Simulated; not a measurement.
# Se4Cm2, PBE +U: a self-consistent calculation at fixed positions

Program: an electronic-structure code (development build), plane waves with its own PAW datasets. The cell matches entry 9008340 of the Crystallography Open Database, at 1.021 times its volume per atom.

## Input

Lengths are in Å, energies in eV and positions fractional. Keys for the starting density, mixing and convergence are left out.

```yaml
crystal:
  lattice:
    - [4.1250281, 0.0, 0.0]
    - [0.0, 4.1250281, 0.0]
    - [0.0, 0.0, 8.4283106]
  atoms:
    - { symbol: Se, position: [0.0, 0.0, 0.0] }
    - { symbol: Se, position: [0.5, 0.5, 0.0] }
    - { symbol: Se, position: [0.5, 0.0, 0.63] }
    - { symbol: Se, position: [0.0, 0.5, 0.37] }
    - { symbol: Cm, position: [0.5, 0.0, 0.27] }
    - { symbol: Cm, position: [0.0, 0.5, 0.73] }
kpoints:
  mp_grid: { grid: [4, 4, 2], shift: [0.0, 0.0, 0.0] }
magnetization:
  spin_polarized: true
scf:
  occupations: { method: fermi_dirac }
hamiltonian:
  pseudopotentials: { kind: paw }
  xc: pbe
  hubbard:
    projectors: all-electron-ortho-atomic
    sites: [{ species: Cm, l: f, u_eff: 4.15 }]
basis:
  ecutwfc: 420
```

## Result

- Free energy: -54273.0316 eV per cell, -9045.5053 eV per atom (its zero depends on the PAW datasets)
- Energy extrapolated to zero smearing: -54273.0182 eV per cell
- Valence electrons: 100
- k-points at the start of the run: 12
- Spin: collinear
- Total spin moment of the cell: about 14.0 μB

Electrons near each atom are the smooth valence density's integral over a sphere (radii in Å: Se 1.40, Cm 1.40). The spheres may overlap, only waves up to 11 Å⁻¹ are summed, and the values aren't ionic charges. The spin moments are the program's own, from other spheres that don't overlap.

| Atom | Electrons | Spin moment, μB |
|---|---|---|
| Se 1 | 14.96 | -0.04 |
| Se 2 | 14.96 | -0.04 |
| Se 3 | 15.11 | -0.07 |
| Se 4 | 15.11 | -0.07 |
| Cm 5 | 15.30 | 6.86 |
| Cm 6 | 15.30 | 6.86 |

Long-wave Fourier components of the smooth valence density, as its integral over the cell times exp(-iG·r), in electrons:

| h k l | d, Å | Re | Im |
|---|---|---|---|
| 0 0 1 | 8.428 | 5.37 | 0.00 |
| 0 0 2 | 4.214 | -0.03 | 0.00 |
| 0 1 1 | 3.705 | 0.00 | -4.73 |
| 0 1 -1 | 3.705 | 0.00 | 4.73 |
| 1 0 1 | 3.705 | 0.00 | 4.73 |
| 1 0 -1 | 3.705 | 0.00 | -4.73 |
| 0 1 2 | 2.948 | 0.00 | -16.9 |
| 0 1 -2 | 2.948 | 0.00 | 16.9 |
| 1 0 2 | 2.948 | 0.00 | 16.9 |
| 1 0 -2 | 2.948 | 0.00 | -16.9 |
| 1 1 0 | 2.917 | -18.6 | 0.00 |
| 1 -1 0 | 2.917 | -18.6 | 0.00 |
| 0 0 3 | 2.809 | 43.2 | 0.00 |
| 1 1 1 | 2.756 | 36.8 | 0.00 |

This state isn't known to be the ground state. An open f shell has many self-consistent states, and a run often ends in a higher one.
